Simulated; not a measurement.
# AgHg2Cu, HSE06: a self-consistent calculation at fixed positions

Program: an electronic-structure code (development build), plane waves with its own PAW datasets. The cell is a known structure type with other elements put in, at an estimated volume. It was generated, and needn't be a real material.

## Input

Lengths are in Å, energies in eV and positions fractional. Keys for the starting density, mixing and convergence are left out.

```yaml
crystal:
  lattice:
    - [4.12732, 0.0, 0.0]
    - [0.0, 4.12732, 0.0]
    - [0.0, 0.0, 4.037812]
  atoms:
    - { symbol: Ag, position: [0.0, 0.0, 0.0] }
    - { symbol: Hg, position: [0.0, 0.5, 0.5] }
    - { symbol: Hg, position: [0.5, 0.0, 0.5] }
    - { symbol: Cu, position: [0.5, 0.5, 0.0], spin: 1.0 }
kpoints:
  mp_grid: { grid: [3, 3, 3], shift: [0, 0, 0] }
magnetization:
  spin_polarized: true
scf:
  occupations: { method: cold, width: 0.2997 }
hamiltonian:
  pseudopotentials: { kind: paw }
  xc: hse06
basis:
  ecutwfc: 420
```

## Result

The hybrid ran on the mesh above. Its free energy and density were then corrected to a 4×4×5 mesh, by adding the change that a PBE run showed between the two meshes.

- Free energy: -41851.0576 eV per cell, -10462.7644 eV per atom (its zero depends on the PAW datasets)
- Valence electrons: 78
- k-points at the start of the run: 6
- Spin: collinear, with every site's spin moment under 0.01 μB

Electrons near each atom are the smooth valence density's integral over a sphere (radii in Å: Ag 1.40, Hg 1.40, Cu 1.40). The spheres may overlap, only waves up to 11 Å⁻¹ are summed, and the values aren't ionic charges.

| Atom | Electrons |
|---|---|
| Ag 1 | 18.15 |
| Hg 2 | 18.68 |
| Hg 3 | 18.68 |
| Cu 4 | 18.38 |

Long-wave Fourier components of the smooth valence density, as its integral over the cell times exp(-iG·r), in electrons:

| h k l | d, Å | Re | Im |
|---|---|---|---|
| 0 1 0 | 4.127 | -1.24 | 0.00 |
| 1 0 0 | 4.127 | -1.24 | 0.00 |
| 0 0 1 | 4.038 | 0.89 | 0.00 |
| 1 1 0 | 2.918 | 2.41 | 0.00 |
| 1 -1 0 | 2.918 | 2.41 | 0.00 |
| 0 1 1 | 2.886 | -2.07 | 0.00 |
| 0 1 -1 | 2.886 | -2.07 | 0.00 |
| 1 0 1 | 2.886 | -2.07 | 0.00 |
| 1 0 -1 | 2.886 | -2.07 | 0.00 |
| 1 1 1 | 2.365 | 42.7 | 0.00 |
| 1 1 -1 | 2.365 | 42.7 | 0.00 |
| 1 -1 1 | 2.365 | 42.7 | 0.00 |
| 1 -1 -1 | 2.365 | 42.7 | 0.00 |
| 0 2 0 | 2.064 | 36.8 | 0.00 |

This state isn't known to be the ground state.
